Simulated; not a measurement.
# EuCl2, PBE +U with spin-orbit coupling: a self-consistent calculation at fixed positions

Program: an electronic-structure code (development build), plane waves with its own PAW datasets. The cell is a known structure type with other elements put in, at an estimated volume, with no exact symmetry. It was generated, and needn't be a real material.

## Input

Lengths are in Å, energies in eV and positions fractional. Keys for the starting density, mixing and convergence are left out.

```yaml
crystal:
  lattice:
    - [0.0, 3.50919721, 3.50919721]
    - [3.50919721, 0.0, 3.50919721]
    - [3.50919721, 3.50919721, 0.0]
  atoms:
    - { symbol: Eu, position: [0.990408327, 0.008574115, 0.01226811] }
    - { symbol: Cl, position: [0.252260056, 0.236946162, 0.255644597] }
    - { symbol: Cl, position: [0.725073929, 0.738349855, 0.77670871] }
kpoints:
  mp_grid: { grid: [5, 5, 5], shift: [0.0, 0.0, 0.0] }
magnetization:
  noncollinear: true
  spin_orbit: true
scf:
  occupations: { method: fermi_dirac }
hamiltonian:
  pseudopotentials: { kind: paw_fr }
  xc: pbe
  hubbard:
    projectors: all-electron-ortho-atomic
    sites: [{ species: Eu, l: f, u: 2.65, j: 0.35 }]
    double_counting: amf
basis:
  ecutwfc: 420
```

## Result

- Free energy: -10940.1747 eV per cell, -3646.7249 eV per atom (its zero depends on the PAW datasets)
- Energy extrapolated to zero smearing: -10940.0936 eV per cell
- Valence electrons: 31
- k-points at the start of the run: 63
- Spin: spinor wavefunctions, with every site's spin moment under 0.01 μB

Electrons near each atom are the smooth valence density's integral over a sphere (radii in Å: Eu 1.40, Cl 1.28). The spheres may overlap, only waves up to 11 Å⁻¹ are summed, and the values aren't ionic charges.

| Atom | Electrons |
|---|---|
| Eu 1 | 14.69 |
| Cl 2 | 6.24 |
| Cl 3 | 6.25 |

Eigenvalues of the Hubbard occupation matrices (spin and orbital together):

- Eu 1 4f: 0.00 0.00 0.00 0.00 0.01 0.01 0.42 0.42 1.00 1.00 1.00 1.00 1.00 1.00

Long-wave Fourier components of the smooth valence density, as its integral over the cell times exp(-iG·r), in electrons:

| h k l | d, Å | Re | Im |
|---|---|---|---|
| 0 1 0 | 4.052 | 12.0 | -0.64 |
| 1 0 0 | 4.052 | 11.1 | 0.66 |
| 1 1 1 | 4.052 | 12.1 | -0.84 |
| 0 0 1 | 4.052 | 12.6 | -0.99 |
| 0 1 1 | 3.509 | 2.30 | -1.24 |
| 1 0 1 | 3.509 | 2.38 | 0.08 |
| 1 1 0 | 3.509 | 2.50 | -1.22 |
| 1 -1 0 | 2.481 | 13.1 | 0.89 |
| 0 1 -1 | 2.481 | 13.1 | 1.09 |
| 1 0 -1 | 2.481 | 13.0 | 1.97 |
| 1 1 2 | 2.481 | 13.1 | -1.47 |
| 1 2 1 | 2.481 | 13.1 | -0.37 |
| 2 1 1 | 2.481 | 13.1 | 0.51 |
| 1 2 2 | 2.116 | 6.65 | -1.31 |

A later search on this cell and these settings reached a state 778 meV per atom lower, so the state above isn't the ground state.
